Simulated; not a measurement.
# N2Zn2Li2, PBE: a self-consistent calculation at fixed positions

Program: an electronic-structure code (development build), plane waves with its own PAW datasets. The cell is a slab in vacuum. It was generated, and needn't be a real material.

## Input

Lengths are in Å, energies in eV and positions fractional. Keys for the starting density, mixing and convergence are left out.

```yaml
crystal:
  lattice:
    - [3.655388, 0.0, 0.0]
    - [-0.128281, 3.419074, 0.0]
    - [0.0, 0.0, 21.41679548]
  atoms:
    - { symbol: "N", position: [0.699639, 0.628879, 0.48070767] }
    - { symbol: "N", position: [0.191911, 0.144484, 0.57983804] }
    - { symbol: Zn, position: [0.10898, 0.627838, 0.42016196] }
    - { symbol: Zn, position: [0.699768, 0.153697, 0.53686743] }
    - { symbol: Li, position: [0.591352, 0.131446, 0.42150098] }
    - { symbol: Li, position: [0.165847, 0.668862, 0.53804332] }
kpoints:
  mp_grid: { grid: [5, 5, 1], shift: [0.5, 0.5, 0.0] }
magnetization:
  spin_polarized: false
scf:
  occupations: { method: fermi_dirac }
hamiltonian:
  pseudopotentials: { kind: paw }
  xc: pbe
basis:
  ecutwfc: 420
efield:
  axis: 3
  dipole_correction: true
```

## Result

- Free energy: -7812.4597 eV per cell, -1302.0766 eV per atom (its zero depends on the PAW datasets)
- Energy extrapolated to zero smearing: -7812.3689 eV per cell
- Valence electrons: 40
- k-points at the start of the run: 13
- Spin: not polarised

Electrons near each atom are the smooth valence density's integral over a sphere (radii in Å: N 1.02, Zn 1.40, Li 1.40). The spheres may overlap, only waves up to 11 Å⁻¹ are summed, and the values aren't ionic charges.

| Atom | Electrons |
|---|---|
| N 1 | 4.76 |
| N 2 | 4.57 |
| Zn 3 | 11.31 |
| Zn 4 | 11.75 |
| Li 5 | 3.10 |
| Li 6 | 3.85 |

Long-wave Fourier components of the smooth valence density, as its integral over the cell times exp(-iG·r), in electrons:

| h k l | d, Å | Re | Im |
|---|---|---|---|
| 0 0 1 | 21.417 | -36.7 | -1.85 |
| 0 0 2 | 10.708 | 27.9 | 2.65 |
| 0 0 3 | 7.139 | -16.1 | -1.83 |
| 0 0 4 | 5.354 | 4.41 | -0.54 |
| 0 0 5 | 4.283 | 4.76 | 3.87 |
| 1 0 0 | 3.653 | 3.81 | 2.23 |
| 1 0 1 | 3.601 | -4.68 | -5.29 |
| 1 0 -1 | 3.601 | -1.31 | -0.86 |
| 0 0 6 | 3.570 | -10.0 | -7.37 |
| 1 0 2 | 3.457 | 3.90 | 9.11 |
| 1 0 -2 | 3.457 | -2.30 | 1.40 |
| 0 1 0 | 3.419 | -1.10 | -0.78 |
| 0 1 1 | 3.376 | 6.26 | 5.61 |
| 0 1 -1 | 3.376 | -4.56 | -3.77 |

This state isn't known to be the ground state.
